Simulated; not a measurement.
# MgPbBi, r2SCAN: a self-consistent calculation at fixed positions

Program: an electronic-structure code (development build), plane waves with its own PAW datasets. The cell is a known structure type with other elements put in, then strained and with its atoms displaced. It was generated, and needn't be a real material.

## Input

Lengths are in Å, energies in eV and positions fractional. Keys for the starting density, mixing and convergence are left out.

```yaml
crystal:
  lattice:
    - [-0.02125, 3.52818, 3.433894]
    - [3.597199, 0.021853, 3.390792]
    - [3.589798, 3.477676, 0.029254]
  atoms:
    - { symbol: Mg, position: [0.53722, 0.511408, 0.42208] }
    - { symbol: Pb, position: [0.290588, 0.232704, 0.248011] }
    - { symbol: Bi, position: [0.036651, 0.973363, 0.012038] }
kpoints:
  mp_grid: { grid: [5, 5, 5], shift: [0.0, 0.0, 0.5] }
magnetization:
  spin_polarized: false
scf:
  occupations: { method: fermi_dirac, width: 0.1237 }
  lower_state_search: "off"
hamiltonian:
  pseudopotentials: { kind: paw }
  xc: r2scan
basis:
  ecutwfc: 500
```

## Result

- Free energy: -26257.4602 eV per cell, -8752.4867 eV per atom (its zero depends on the PAW datasets)
- Energy extrapolated to zero smearing: -26257.4273 eV per cell
- Valence electrons: 39
- k-points at the start of the run: 63
- Spin: not polarised

Electrons near each atom are the smooth valence density's integral over a sphere (radii in Å: Mg 1.40, Pb 1.40, Bi 1.40). The spheres may overlap, only waves up to 11 Å⁻¹ are summed, and the values aren't ionic charges.

| Atom | Electrons |
|---|---|
| Mg 1 | 8.82 |
| Pb 2 | 12.23 |
| Bi 3 | 12.92 |

Long-wave Fourier components of the smooth valence density, as its integral over the cell times exp(-iG·r), in electrons:

| h k l | d, Å | Re | Im |
|---|---|---|---|
| 1 0 0 | 4.080 | -0.11 | -9.93 |
| 1 1 1 | 4.049 | 3.71 | 6.70 |
| 0 1 0 | 4.011 | 3.25 | -7.28 |
| 0 0 1 | 4.001 | 3.31 | -14.1 |
| 0 1 1 | 3.604 | 7.47 | 2.87 |
| 1 0 1 | 3.491 | 7.56 | 1.24 |
| 1 1 0 | 3.397 | 7.60 | -1.55 |
| 1 -1 0 | 2.518 | 17.9 | -5.67 |
| 1 1 2 | 2.498 | 17.2 | 2.00 |
| 1 0 -1 | 2.477 | 16.7 | -6.83 |
| 1 2 1 | 2.467 | 18.4 | 0.75 |
| 2 1 1 | 2.461 | 17.5 | -4.75 |
| 0 1 -1 | 2.410 | 16.9 | -1.43 |
| 1 -1 -1 | 2.166 | 1.74 | 6.55 |

This state isn't known to be the ground state.
